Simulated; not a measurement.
# Mg2Sb2Ba, a composed functional: a self-consistent calculation at fixed positions

Program: an electronic-structure code (development build), plane waves with its own PAW datasets. The cell matches entry 7221202 of the Crystallography Open Database, at 0.994 times its volume per atom.

## Input

Lengths are in Å, energies in eV and positions fractional. Keys for the starting density, mixing and convergence are left out.

```yaml
crystal:
  lattice:
    - [2.380051, 4.122368, 0.0]
    - [-2.380051, 4.122368, 0.0]
    - [0.0, 0.0, 8.083193]
  atoms:
    - { symbol: Mg, position: [0.3333, 0.3334, 0.6247] }
    - { symbol: Mg, position: [0.6667, 0.6666, 0.3753] }
    - { symbol: Sb, position: [0.3333, 0.3334, 0.268] }
    - { symbol: Sb, position: [0.6667, 0.6666, 0.732] }
    - { symbol: Ba, position: [0.0, 0.0, 0.0] }
kpoints:
  mp_grid: { grid: [3, 3, 1], shift: [0, 0, 0] }
magnetization:
  spin_polarized: false
scf:
  occupations: { method: fermi_dirac }
hamiltonian:
  pseudopotentials: { kind: paw }
  xc:
    exchange: hjs_pbesol
    correlation: pbesol
    exx: { coeff: 0.251, omega: 0.183 }
basis:
  ecutwfc: 420
```

## Result

The hybrid ran on the mesh above. Its free energy and density were then corrected to a 5×5×3 mesh, by adding the change that a PBEsol run showed between the two meshes.

- Free energy: -22593.3905 eV per cell, -4518.6781 eV per atom (its zero depends on the PAW datasets)
- Valence electrons: 60
- k-points at the start of the run: 4
- Spin: not polarised

Electrons near each atom are the smooth valence density's integral over a sphere (radii in Å: Mg 1.40, Sb 1.40, Ba 1.40). The spheres may overlap, only waves up to 11 Å⁻¹ are summed, and the values aren't ionic charges.

| Atom | Electrons |
|---|---|
| Mg 1 | 8.86 |
| Mg 2 | 8.86 |
| Sb 3 | 13.27 |
| Sb 4 | 13.27 |
| Ba 5 | 7.33 |

Long-wave Fourier components of the smooth valence density, as its integral over the cell times exp(-iG·r), in electrons:

| h k l | d, Å | Re | Im |
|---|---|---|---|
| 0 0 1 | 8.083 | -8.00 | 0.00 |
| 0 1 0 | 4.122 | -13.8 | 0.00 |
| 1 1 0 | 4.122 | -13.8 | 0.00 |
| 1 0 0 | 4.122 | -13.8 | 0.00 |
| 0 0 2 | 4.042 | -16.3 | 0.00 |
| 0 1 1 | 3.672 | 2.67 | 0.00 |
| 0 1 -1 | 3.672 | 19.8 | 0.00 |
| 1 0 1 | 3.672 | 2.66 | 0.00 |
| 1 0 -1 | 3.672 | 19.8 | 0.00 |
| 1 1 1 | 3.672 | 19.8 | 0.00 |
| 1 1 -1 | 3.672 | 2.66 | 0.00 |
| 0 1 2 | 2.886 | 2.84 | 0.00 |
| 0 1 -2 | 2.886 | 20.2 | 0.00 |
| 1 0 2 | 2.886 | 2.83 | 0.00 |

This state isn't known to be the ground state.
